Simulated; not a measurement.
# Cs2Ag2Ga2S6, a composed functional: a self-consistent calculation at fixed positions

Program: an electronic-structure code (development build), plane waves with its own PAW datasets. The cell is a known structure type with other elements put in, then strained and with its atoms displaced. It was generated, and needn't be a real material.

## Input

Lengths are in Å, energies in eV and positions fractional. Keys for the starting density, mixing and convergence are left out.

```yaml
crystal:
  lattice:
    - [4.104478, 0.057908, 0.002029]
    - [1.944684, -7.589189, -0.002943]
    - [-0.005197, -0.005457, -10.762998]
  atoms:
    - { symbol: Cs, position: [0.774126, 0.509129, 0.761889] }
    - { symbol: Cs, position: [0.297091, 0.467513, 0.267228] }
    - { symbol: Ag, position: [0.458468, 0.07788, 0.734519] }
    - { symbol: Ag, position: [0.523514, 0.960113, 0.255226] }
    - { symbol: Ga, position: [0.014448, 0.008149, 0.984997] }
    - { symbol: Ga, position: [0.998994, 0.015885, 0.496967] }
    - { symbol: S, position: [0.141065, 0.855412, 0.758178] }
    - { symbol: S, position: [0.926817, 0.132485, 0.250116] }
    - { symbol: S, position: [0.274814, 0.290462, 0.980461] }
    - { symbol: S, position: [0.632727, 0.771652, 0.469967] }
    - { symbol: S, position: [0.566654, 0.80264, 0.030356] }
    - { symbol: S, position: [0.380173, 0.257843, 0.539789] }
kpoints:
  mp_grid: { grid: [5, 3, 2], shift: [0.5, 0.0, 0.0] }
magnetization:
  spin_polarized: false
scf:
  occupations: { method: fermi_dirac, width: 0.0726 }
  lower_state_search: "off"
hamiltonian:
  pseudopotentials: { kind: paw }
  xc: { exchange: r2scan, correlation: pbesol }
basis:
  ecutwfc: 500
```

## Result

- Free energy: -39662.7842 eV per cell, -3305.2320 eV per atom (its zero depends on the PAW datasets)
- Energy extrapolated to zero smearing: -39662.6976 eV per cell
- Valence electrons: 118
- k-points at the start of the run: 16
- Spin: not polarised

Electrons near each atom are the smooth valence density's integral over a sphere (radii in Å: Cs 1.40, Ag 1.40, Ga 1.40, S 1.32). The spheres may overlap, only waves up to 11 Å⁻¹ are summed, and the values aren't ionic charges.

| Atom | Electrons |
|---|---|
| Cs 1 | 6.70 |
| Cs 2 | 6.70 |
| Ag 3 | 17.97 |
| Ag 4 | 18.02 |
| Ga 5 | 11.50 |
| Ga 6 | 11.42 |
| S 7 | 5.20 |
| S 8 | 5.30 |
| S 9 | 5.09 |
| S 10 | 5.10 |
| S 11 | 5.15 |
| S 12 | 5.17 |

Long-wave Fourier components of the smooth valence density, as its integral over the cell times exp(-iG·r), in electrons:

| h k l | d, Å | Re | Im |
|---|---|---|---|
| 0 0 1 | 10.763 | -2.27 | 0.87 |
| 0 1 0 | 7.616 | 49.8 | -6.74 |
| 0 1 1 | 6.220 | 4.74 | -0.44 |
| 0 1 -1 | 6.214 | -8.23 | 3.11 |
| 0 0 2 | 5.381 | -14.2 | 2.02 |
| 0 1 2 | 4.397 | -5.00 | 0.83 |
| 0 1 -2 | 4.393 | 0.49 | 3.45 |
| 1 0 0 | 3.990 | -13.1 | -5.68 |
| 1 1 0 | 3.934 | -14.0 | -2.27 |
| 0 2 0 | 3.808 | 34.5 | -1.58 |
| 1 0 -1 | 3.743 | -0.57 | -4.85 |
| 1 0 1 | 3.740 | 6.98 | 0.04 |
| 1 1 -1 | 3.696 | 0.60 | -3.37 |
| 1 1 1 | 3.694 | 1.98 | -3.28 |

This state isn't known to be the ground state.
